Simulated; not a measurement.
# K4HgP2, PBEsol: a self-consistent calculation at fixed positions

Program: an electronic-structure code (development build), plane waves with its own PAW datasets. The cell is strained, with displaced atoms. It was generated, and needn't be a real material.

## Input

Lengths are in Å, energies in eV and positions fractional. Keys for the starting density, mixing and convergence are left out.

```yaml
crystal:
  lattice:
    - [2.789846, 4.804323, 0.085703]
    - [-2.837445, 4.831804, 0.100233]
    - [-0.007173, -3.041817, 8.957139]
  atoms:
    - { symbol: K, position: [0.337464, 0.456056, 0.156647] }
    - { symbol: K, position: [0.603767, 0.636536, 0.822847] }
    - { symbol: Hg, position: [0.023046, 0.99706, 0.009891] }
    - { symbol: P, position: [0.073991, 0.087612, 0.288265] }
    - { symbol: P, position: [0.94585, 0.858096, 0.73053] }
    - { symbol: K, position: [0.19144, 0.234502, 0.619072] }
    - { symbol: K, position: [0.79369, 0.758246, 0.360995] }
kpoints:
  mp_grid: { grid: [4, 4, 2], shift: [0.0, 0.5, 0.5] }
magnetization:
  spin_polarized: false
scf:
  occupations: { method: fermi_dirac }
  lower_state_search: "off"
hamiltonian:
  pseudopotentials: { kind: paw }
  xc: pbesol
basis:
  ecutwfc: 420
```

## Result

- Free energy: -21214.2712 eV per cell, -3030.6102 eV per atom (its zero depends on the PAW datasets)
- Energy extrapolated to zero smearing: -21214.2706 eV per cell
- Valence electrons: 66
- k-points at the start of the run: 16
- Spin: not polarised

Electrons near each atom are the smooth valence density's integral over a sphere (radii in Å: K 1.40, Hg 1.40, P 1.39). The spheres may overlap, only waves up to 11 Å⁻¹ are summed, and the values aren't ionic charges.

| Atom | Electrons |
|---|---|
| K 1 | 7.85 |
| K 2 | 7.85 |
| Hg 3 | 18.64 |
| P 4 | 4.32 |
| P 5 | 4.30 |
| K 6 | 7.87 |
| K 7 | 7.85 |

Long-wave Fourier components of the smooth valence density, as its integral over the cell times exp(-iG·r), in electrons:

| h k l | d, Å | Re | Im |
|---|---|---|---|
| 0 0 1 | 9.014 | 14.0 | -1.24 |
| 0 1 0 | 4.821 | 11.8 | 4.55 |
| 1 0 0 | 4.775 | 18.1 | -4.28 |
| 1 1 -1 | 4.710 | 16.5 | 1.72 |
| 1 1 0 | 4.592 | 8.87 | -2.78 |
| 0 1 -1 | 4.555 | 9.71 | 2.33 |
| 1 0 -1 | 4.534 | 9.52 | -0.65 |
| 0 0 2 | 4.507 | 1.96 | -2.11 |
| 0 1 1 | 4.001 | 7.99 | 1.99 |
| 1 0 1 | 3.963 | 5.58 | -5.04 |
| 1 1 -2 | 3.853 | 4.98 | 1.43 |
| 1 1 1 | 3.667 | 30.8 | -1.97 |
| 0 1 -2 | 3.581 | 30.4 | -4.64 |
| 1 0 -2 | 3.579 | 31.3 | -0.81 |

This state isn't known to be the ground state.
